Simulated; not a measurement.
# ReSb, a composed functional: a self-consistent calculation at fixed positions

Program: an electronic-structure code (development build), plane waves with its own PAW datasets. The cell is a known structure type with other elements put in, at an estimated volume. It was generated, and needn't be a real material.

## Input

Lengths are in Å, energies in eV and positions fractional. Keys for the starting density, mixing and convergence are left out.

```yaml
crystal:
  lattice:
    - [3.436906, 0.0, 0.0]
    - [0.0, 3.436906, 0.0]
    - [0.0, 0.0, 3.436906]
  atoms:
    - { symbol: Re, position: [0.5, 0.5, 0.5] }
    - { symbol: Sb, position: [0.0, 0.0, 0.0] }
kpoints:
  mp_grid: { grid: [3, 3, 3], shift: [0, 0, 0] }
magnetization:
  spin_polarized: false
scf:
  occupations: { method: fermi_dirac, width: 0.0276 }
hamiltonian:
  pseudopotentials: { kind: paw }
  xc: { exchange: pbesol, correlation: pbesol, exx: { coeff: 0.191 } }
basis:
  ecutwfc: 420
```

## Result

The hybrid ran on the mesh above. Its free energy and density were then corrected to a 5×5×5 mesh, by adding the change that a PBEsol run showed between the two meshes.

- Free energy: -17189.2160 eV per cell, -8594.6080 eV per atom (its zero depends on the PAW datasets)
- Valence electrons: 30
- k-points at the start of the run: 4
- Spin: not polarised

Electrons near each atom are the smooth valence density's integral over a sphere (radii in Å: Re 1.40, Sb 1.40). The spheres may overlap, only waves up to 11 Å⁻¹ are summed, and the values aren't ionic charges.

| Atom | Electrons |
|---|---|
| Re 1 | 13.34 |
| Sb 2 | 13.09 |

Long-wave Fourier components of the smooth valence density, as its integral over the cell times exp(-iG·r), in electrons:

| h k l | d, Å | Re | Im |
|---|---|---|---|
| 0 0 1 | 3.437 | 0.44 | 0.00 |
| 0 1 0 | 3.437 | 0.44 | 0.00 |
| 1 0 0 | 3.437 | 0.44 | 0.00 |
| 0 1 1 | 2.430 | 13.5 | 0.00 |
| 0 1 -1 | 2.430 | 13.5 | 0.00 |
| 1 0 1 | 2.430 | 13.5 | 0.00 |
| 1 0 -1 | 2.430 | 13.5 | 0.00 |
| 1 1 0 | 2.430 | 13.5 | 0.00 |
| 1 -1 0 | 2.430 | 13.5 | 0.00 |
| 1 1 1 | 1.984 | 1.35 | 0.00 |
| 1 1 -1 | 1.984 | 1.35 | 0.00 |
| 1 -1 1 | 1.984 | 1.35 | 0.00 |
| 1 -1 -1 | 1.984 | 1.35 | 0.00 |
| 0 0 2 | 1.718 | 8.04 | 0.00 |

This state isn't known to be the ground state.
